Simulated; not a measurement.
# Au2Ta, a composed functional +U: a self-consistent calculation at fixed positions

Program: an electronic-structure code (development build), plane waves with its own PAW datasets. The cell is a known structure type with other elements put in, then strained and with its atoms displaced. It was generated, and needn't be a real material.

## Input

Lengths are in Å, energies in eV and positions fractional. Keys for the starting density, mixing and convergence are left out.

```yaml
crystal:
  lattice:
    - [-0.01745, -0.106442, 4.106741]
    - [3.166167, -0.014364, -0.013334]
    - [1.570984, 4.612834, -2.177952]
  atoms:
    - { symbol: Au, position: [0.34641, 0.651134, 0.684082] }
    - { symbol: Au, position: [0.655403, 0.274748, 0.33136] }
    - { symbol: Ta, position: [0.01329, 0.046905, 0.986053] }
kpoints:
  mp_grid: { grid: [5, 6, 4], shift: [0.0, 0.5, 0.0] }
magnetization:
  spin_polarized: false
scf:
  occupations: { method: fermi_dirac, width: 0.0156 }
  lower_state_search: "off"
hamiltonian:
  pseudopotentials: { kind: paw }
  xc: { exchange: r2scan, correlation: pbesol }
  hubbard:
    projectors: all-electron-ortho-atomic
    sites: [{ species: Ta, l: d, u_eff: 7.66 }]
basis:
  ecutwfc: 500
```

## Result

- Free energy: -36303.6431 eV per cell, -12101.2144 eV per atom (its zero depends on the PAW datasets)
- Energy extrapolated to zero smearing: -36303.6427 eV per cell
- Valence electrons: 51
- k-points at the start of the run: 60
- Spin: not polarised

Electrons near each atom are the smooth valence density's integral over a sphere (radii in Å: Au 1.40, Ta 1.40). The spheres may overlap, only waves up to 11 Å⁻¹ are summed, and the values aren't ionic charges.

| Atom | Electrons |
|---|---|
| Au 1 | 17.91 |
| Au 2 | 17.90 |
| Ta 3 | 11.01 |

Eigenvalues of the Hubbard occupation matrices (for one spin):

- Ta 3 5d: 0.07 0.08 0.12 0.84 0.85

Long-wave Fourier components of the smooth valence density, as its integral over the cell times exp(-iG·r), in electrons:

| h k l | d, Å | Re | Im |
|---|---|---|---|
| 0 0 1 | 4.562 | -4.25 | 1.49 |
| 1 0 -1 | 3.816 | -5.42 | -2.00 |
| 1 0 0 | 3.671 | -7.44 | -0.59 |
| 0 1 0 | 3.000 | -2.38 | -3.99 |
| 0 1 1 | 2.982 | -8.84 | -4.19 |
| 1 -1 -1 | 2.517 | 24.3 | -3.02 |
| 1 0 -2 | 2.506 | 24.6 | 0.40 |
| 1 1 0 | 2.496 | 23.2 | 2.43 |
| 1 0 1 | 2.385 | 23.1 | -0.96 |
| 0 0 2 | 2.281 | -6.04 | 1.81 |
| 1 -1 -2 | 2.227 | -1.35 | 0.94 |
| 1 1 -1 | 2.226 | -6.31 | -4.73 |
| 0 1 -1 | 2.204 | 19.6 | 3.02 |
| 0 1 2 | 2.183 | 19.4 | 1.65 |

This state isn't known to be the ground state.
